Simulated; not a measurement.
# La2Co2O6, r2SCAN +U: a self-consistent calculation at fixed positions

Program: an electronic-structure code (development build), plane waves with its own PAW datasets. The cell matches entry 4124852 of the Crystallography Open Database, at 1.011 times its volume per atom.

## Input

Lengths are in Å, energies in eV and positions fractional. Keys for the starting density, mixing and convergence are left out.

```yaml
crystal:
  lattice:
    - [3.8334733, 0.0, 0.0]
    - [0.0, 3.8334733, 0.0]
    - [0.0, 0.0, 7.66694659]
  atoms:
    - { symbol: La, position: [0.0, 0.0, 0.0] }
    - { symbol: La, position: [0.0, 0.0, 0.5] }
    - { symbol: Co, position: [0.5, 0.5, 0.25] }
    - { symbol: Co, position: [0.5, 0.5, 0.75] }
    - { symbol: O, position: [0.5, 0.5, 0.0] }
    - { symbol: O, position: [0.5, 0.5, 0.5] }
    - { symbol: O, position: [0.0, 0.5, 0.25] }
    - { symbol: O, position: [0.0, 0.5, 0.75] }
    - { symbol: O, position: [0.5, 0.0, 0.25] }
    - { symbol: O, position: [0.5, 0.0, 0.75] }
kpoints:
  mp_grid: { grid: [5, 5, 3], shift: [0.5, 0.5, 0.0] }
magnetization:
  spin_polarized: true
scf:
  occupations: { method: methfessel_paxton, width: 0.1022 }
hamiltonian:
  pseudopotentials: { kind: paw }
  xc: r2scan
  hubbard:
    projectors: all-electron-ortho-atomic
    sites: [{ species: Co, l: d, u_eff: 2.97 }]
basis:
  ecutwfc: 500
```

## Result

- Free energy: -26210.9709 eV per cell, -2621.0971 eV per atom (its zero depends on the PAW datasets)
- Energy extrapolated to zero smearing: -26210.9712 eV per cell
- Valence electrons: 92
- k-points at the start of the run: 38 (the crystal's symmetry wasn't imposed)
- Spin: collinear
- Total spin moment of the cell: about 4.0 μB

Electrons near each atom are the smooth valence density's integral over a sphere (radii in Å: La 1.40, Co 1.39, O 0.95). The spheres may overlap, only waves up to 11 Å⁻¹ are summed, and the values aren't ionic charges. The spin moments are the program's own, from other spheres that don't overlap.

| Atom | Electrons | Spin moment, μB |
|---|---|---|
| La 1 | 8.03 | 0.01 |
| La 2 | 8.03 | 0.01 |
| Co 3 | 17.77 | 2.00 |
| Co 4 | 17.77 | 2.00 |
| O 5 | 5.76 | -0.04 |
| O 6 | 5.76 | -0.04 |
| O 7 | 5.76 | -0.07 |
| O 8 | 5.76 | -0.07 |
| O 9 | 5.76 | -0.07 |
| O 10 | 5.76 | -0.07 |

Long-wave Fourier components of the smooth valence density, as its integral over the cell times exp(-iG·r), in electrons:

| h k l | d, Å | Re | Im |
|---|---|---|---|
| 0 1 0 | 3.833 | -26.4 | 0.00 |
| 1 0 0 | 3.833 | -26.4 | 0.00 |
| 0 0 2 | 3.833 | -26.4 | 0.00 |
| 0 1 1 | 3.429 | 0.00 | -0.02 |
| 0 1 -1 | 3.429 | 0.00 | -0.02 |
| 1 1 0 | 2.711 | 21.6 | 0.00 |
| 1 -1 0 | 2.711 | 21.6 | 0.00 |
| 0 1 2 | 2.711 | 21.6 | 0.00 |
| 0 1 -2 | 2.711 | 21.6 | 0.00 |
| 1 0 2 | 2.711 | 21.6 | 0.00 |
| 1 0 -2 | 2.711 | 21.7 | 0.00 |
| 1 1 1 | 2.556 | 0.00 | -0.04 |
| 1 1 -1 | 2.556 | 0.00 | 0.06 |
| 1 -1 1 | 2.556 | 0.00 | 0.04 |

This state isn't known to be the ground state.
